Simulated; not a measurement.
# Pb3U, r2SCAN: a self-consistent calculation at fixed positions

Program: an electronic-structure code (development build), plane waves with its own PAW datasets. The cell matches entry 1522379 of the Crystallography Open Database, at 1.003 times its volume per atom.

## Input

Lengths are in Å, energies in eV and positions fractional. Keys for the starting density, mixing and convergence are left out.

```yaml
crystal:
  lattice:
    - [4.79574, 0.0, 0.0]
    - [0.0, 4.79574, 0.0]
    - [0.0, 0.0, 4.79574]
  atoms:
    - { symbol: Pb, position: [0.0, 0.5, 0.5] }
    - { symbol: Pb, position: [0.5, 0.0, 0.5] }
    - { symbol: Pb, position: [0.5, 0.5, 0.0] }
    - { symbol: U, position: [0.0, 0.0, 0.0] }
kpoints:
  mp_grid: { grid: [4, 4, 4], shift: [0.5, 0.5, 0.5] }
magnetization:
  spin_polarized: false
scf:
  occupations: { method: fermi_dirac }
  lower_state_search: "off"
hamiltonian:
  pseudopotentials: { kind: paw }
  xc: r2scan
basis:
  ecutwfc: 500
```

## Result

- Free energy: -49861.2685 eV per cell, -12465.3171 eV per atom (its zero depends on the PAW datasets)
- Energy extrapolated to zero smearing: -49861.1799 eV per cell
- Valence electrons: 56
- k-points at the start of the run: 4
- Spin: not polarised

Electrons near each atom are the smooth valence density's integral over a sphere (radii in Å: Pb 1.40, U 1.40). The spheres may overlap, only waves up to 11 Å⁻¹ are summed, and the values aren't ionic charges.

| Atom | Electrons |
|---|---|
| Pb 1 | 12.12 |
| Pb 2 | 12.12 |
| Pb 3 | 12.12 |
| U 4 | 10.81 |

Long-wave Fourier components of the smooth valence density, as the integral over the cell of the density times exp(-iG·r), in electrons:

| h k l | d, Å | Re | Im |
|---|---|---|---|
| 0 0 1 | 4.796 | -1.31 | 0.00 |
| 0 1 0 | 4.796 | -1.31 | 0.00 |
| 1 0 0 | 4.796 | -1.31 | 0.00 |
| 0 1 1 | 3.391 | -2.02 | 0.00 |
| 0 1 -1 | 3.391 | -2.02 | 0.00 |
| 1 0 1 | 3.391 | -2.02 | 0.00 |
| 1 0 -1 | 3.391 | -2.02 | 0.00 |
| 1 1 0 | 3.391 | -2.02 | 0.00 |
| 1 -1 0 | 3.391 | -2.02 | 0.00 |
| 1 1 1 | 2.769 | 25.3 | 0.00 |
| 1 1 -1 | 2.769 | 25.3 | 0.00 |
| 1 -1 1 | 2.769 | 25.3 | 0.00 |
| 1 -1 -1 | 2.769 | 25.3 | 0.00 |
| 0 0 2 | 2.398 | 20.5 | 0.00 |

This state isn't known to be the ground state.
